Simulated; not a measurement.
# EuBi2O6, PBE: a self-consistent calculation at fixed positions

Program: an electronic-structure code (development build), plane waves with its own PAW datasets. The cell is a known structure type with other elements put in, then strained and with its atoms displaced. It was generated, and needn't be a real material.

## Input

Lengths are in Å, energies in eV and positions fractional. Keys for the starting density, mixing and convergence are left out.

```yaml
crystal:
  lattice:
    - [2.882791, 4.931052, 0.087638]
    - [-2.762279, 4.861474, -0.003398]
    - [0.08774, 0.046875, 5.640092]
  atoms:
    - { symbol: Eu, position: [0.045732, 0.006541, 0.94708] }
    - { symbol: Bi, position: [0.313832, 0.344884, 0.455792] }
    - { symbol: Bi, position: [0.660506, 0.63675, 0.524613] }
    - { symbol: O, position: [0.645724, 0.335416, 0.239425] }
    - { symbol: O, position: [0.008069, 0.571626, 0.289897] }
    - { symbol: O, position: [0.362594, 0.002279, 0.236089] }
    - { symbol: O, position: [0.989035, 0.375422, 0.649927] }
    - { symbol: O, position: [0.371811, 0.59865, 0.730391] }
    - { symbol: O, position: [0.59271, 0.020353, 0.789323] }
kpoints:
  mp_grid: { grid: [4, 4, 3], shift: [0.5, 0.5, 0.0] }
magnetization:
  spin_polarized: false
scf:
  occupations: { method: fermi_dirac }
  lower_state_search: "off"
hamiltonian:
  pseudopotentials: { kind: paw }
  xc: pbe
basis:
  ecutwfc: 420
```

## Result

- Free energy: -36951.7545 eV per cell, -4105.7505 eV per atom (its zero depends on the PAW datasets)
- Energy extrapolated to zero smearing: -36951.3051 eV per cell
- Valence electrons: 83
- k-points at the start of the run: 24
- Spin: not polarised

Electrons near each atom are the smooth valence density's integral over a sphere (radii in Å: Eu 1.40, Bi 1.40, O 0.95). The spheres may overlap, only waves up to 11 Å⁻¹ are summed, and the values aren't ionic charges.

| Atom | Electrons |
|---|---|
| Eu 1 | 14.50 |
| Bi 2 | 13.27 |
| Bi 3 | 13.13 |
| O 4 | 5.52 |
| O 5 | 5.76 |
| O 6 | 5.53 |
| O 7 | 5.85 |
| O 8 | 5.64 |
| O 9 | 5.40 |

Long-wave Fourier components of the smooth valence density, as its integral over the cell times exp(-iG·r), in electrons:

| h k l | d, Å | Re | Im |
|---|---|---|---|
| 0 0 1 | 5.637 | -13.3 | 1.90 |
| 1 0 0 | 4.940 | -2.27 | -5.16 |
| 1 1 0 | 4.895 | -2.43 | -5.87 |
| 0 1 0 | 4.838 | -5.62 | -5.09 |
| 1 0 1 | 3.783 | 11.5 | 0.06 |
| 1 1 1 | 3.726 | 22.0 | 5.50 |
| 0 1 -1 | 3.706 | 31.6 | -3.26 |
| 1 1 -1 | 3.666 | 16.2 | -5.61 |
| 1 0 -1 | 3.651 | 15.1 | -3.33 |
| 0 1 1 | 3.638 | 21.9 | 4.65 |
| 2 1 0 | 2.855 | 10.6 | -3.75 |
| 1 -1 0 | 2.821 | 8.39 | -1.81 |
| 0 0 2 | 2.819 | -1.18 | 4.88 |
| 1 2 0 | 2.796 | 13.2 | -1.88 |

This state isn't known to be the ground state.
